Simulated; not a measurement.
# BrBi2O4Yb, a composed functional: a self-consistent calculation at fixed positions

Program: an electronic-structure code (development build), plane waves with its own PAW datasets. The cell is strained, with displaced atoms. It was generated, and needn't be a real material.

## Input

Lengths are in Å, energies in eV and positions fractional. Keys for the starting density, mixing and convergence are left out.

```yaml
crystal:
  lattice:
    - [3.889256, 0.00775, 0.019147]
    - [0.00775, 3.881785, 0.007236]
    - [0.045419, 0.017165, 9.220698]
  atoms:
    - { symbol: Br, position: [0.003557, 0.003006, 0.502229] }
    - { symbol: Bi, position: [0.48003, 0.457511, 0.721636] }
    - { symbol: Bi, position: [0.457513, 0.515321, 0.27625] }
    - { symbol: O, position: [0.502546, 0.007243, 0.856824] }
    - { symbol: O, position: [0.998349, 0.504027, 0.856529] }
    - { symbol: O, position: [0.504476, 0.01173, 0.150691] }
    - { symbol: O, position: [0.973803, 0.531077, 0.159684] }
    - { symbol: Yb, position: [0.011368, 0.037443, 0.999726] }
kpoints:
  mp_grid: { grid: [5, 5, 2], shift: [0.5, 0.0, 0.0] }
magnetization:
  spin_polarized: false
scf:
  occupations: { method: cold, width: 0.0136 }
  lower_state_search: "off"
hamiltonian:
  pseudopotentials: { kind: paw }
  xc: { exchange: pbe, correlation: lda }
basis:
  ecutwfc: 420
```

## Result

- Free energy: -43994.2928 eV per cell, -5499.2866 eV per atom (its zero depends on the PAW datasets)
- Energy extrapolated to zero smearing: -43994.2928 eV per cell
- Valence electrons: 85
- k-points at the start of the run: 26
- Spin: not polarised

Electrons near each atom are the smooth valence density's integral over a sphere (radii in Å: Br 1.40, Bi 1.40, O 0.95, Yb 1.40). The spheres may overlap, only waves up to 11 Å⁻¹ are summed, and the values aren't ionic charges.

| Atom | Electrons |
|---|---|
| Br 1 | 6.14 |
| Bi 2 | 12.69 |
| Bi 3 | 12.74 |
| O 4 | 5.71 |
| O 5 | 5.69 |
| O 6 | 5.70 |
| O 7 | 5.71 |
| Yb 8 | 22.02 |

Long-wave Fourier components of the smooth valence density, as its integral over the cell times exp(-iG·r), in electrons:

| h k l | d, Å | Re | Im |
|---|---|---|---|
| 0 0 1 | 9.220 | 25.5 | -0.43 |
| 0 0 2 | 4.610 | -2.30 | 0.18 |
| 1 0 0 | 3.889 | 3.62 | -4.08 |
| 0 1 0 | 3.882 | 3.27 | -5.52 |
| 1 0 1 | 3.596 | 16.5 | -0.22 |
| 0 1 1 | 3.582 | 21.0 | -3.13 |
| 0 1 -1 | 3.573 | 13.3 | -4.06 |
| 1 0 -1 | 3.571 | 17.6 | 0.26 |
| 0 0 3 | 3.073 | 4.18 | 2.36 |
| 1 0 2 | 2.987 | 34.1 | 1.67 |
| 0 1 2 | 2.975 | 33.2 | -3.12 |
| 0 1 -2 | 2.964 | 33.8 | -2.71 |
| 1 0 -2 | 2.958 | 31.8 | 0.75 |
| 1 1 0 | 2.753 | 13.7 | 0.04 |

This state isn't known to be the ground state.
